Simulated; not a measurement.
# Ge4Ce2, PBE +U: a self-consistent calculation at fixed positions

Program: an electronic-structure code (development build), plane waves with its own PAW datasets. The cell is strained, with displaced atoms. It was generated, and needn't be a real material.

## Input

Lengths are in Å, energies in eV and positions fractional. Keys for the starting density, mixing and convergence are left out.

```yaml
crystal:
  lattice:
    - [0.02087, 4.325221, 0.006346]
    - [4.245656, 0.02087, 0.069176]
    - [2.016748, 2.162357, -7.127699]
  atoms:
    - { symbol: Ge, position: [0.46435, 0.390413, 0.162366], spin: 0.0 }
    - { symbol: Ge, position: [0.175496, 0.666657, 0.696431], spin: 0.0 }
    - { symbol: Ge, position: [0.3094, 0.856908, 0.342986], spin: 0.0 }
    - { symbol: Ge, position: [0.60708, 0.541607, 0.818756], spin: 0.0 }
    - { symbol: Ce, position: [0.026959, 0.993518, 0.006151], spin: 1.0 }
    - { symbol: Ce, position: [0.654212, 0.239058, 0.522704], spin: -1.0 }
kpoints:
  mp_grid: { grid: [4, 5, 3], shift: [0.5, 0.0, 0.0] }
magnetization:
  spin_polarized: true
scf:
  occupations: { method: fermi_dirac, width: 0.0555 }
hamiltonian:
  pseudopotentials: { kind: paw }
  xc: pbe
  hubbard:
    projectors: all-electron-ortho-atomic
    sites: [{ species: Ce, l: f, u_eff: 2.73 }]
basis:
  ecutwfc: 420
```

## Result

- Free energy: -30332.4519 eV per cell, -5055.4086 eV per atom (its zero depends on the PAW datasets)
- Energy extrapolated to zero smearing: -30332.4370 eV per cell
- Valence electrons: 80
- k-points at the start of the run: 30
- Spin: collinear
- Total spin moment of the cell: about 0.1 μB

Electrons near each atom are the smooth valence density's integral over a sphere (radii in Å: Ge 1.40, Ce 1.40). The spheres may overlap, only waves up to 11 Å⁻¹ are summed, and the values aren't ionic charges. The spin moments are the program's own, from other spheres that don't overlap.

| Atom | Electrons | Spin moment, μB |
|---|---|---|
| Ge 1 | 13.17 | 0.00 |
| Ge 2 | 13.33 | 0.01 |
| Ge 3 | 13.15 | 0.01 |
| Ge 4 | 13.33 | 0.01 |
| Ce 5 | 9.36 | 0.98 |
| Ce 6 | 9.41 | -0.93 |

Long-wave Fourier components of the smooth valence density, as the integral over the cell of the density times exp(-iG·r), in electrons:

| h k l | d, Å | Re | Im |
|---|---|---|---|
| 0 0 1 | 7.163 | 0.87 | 3.20 |
| 1 0 0 | 4.144 | -15.9 | -11.5 |
| 1 0 1 | 4.137 | -6.63 | 12.6 |
| 0 1 0 | 4.106 | -10.8 | 7.66 |
| 0 1 1 | 4.033 | -14.2 | -17.3 |
| 0 0 2 | 3.581 | -12.7 | -0.38 |
| 0 1 -1 | 3.225 | 3.54 | 8.09 |
| 1 0 -1 | 3.210 | 7.55 | -3.36 |
| 1 0 2 | 3.201 | 6.97 | 7.75 |
| 0 1 2 | 3.122 | 5.54 | -5.10 |
| 1 1 1 | 3.044 | 0.63 | 0.72 |
| 1 -1 0 | 3.015 | -0.86 | -13.9 |
| 1 1 0 | 2.827 | 28.3 | 1.66 |
| 1 -1 1 | 2.800 | 20.5 | -2.53 |

This state isn't known to be the ground state. An open f shell has many self-consistent states, and a run often ends in a higher one.
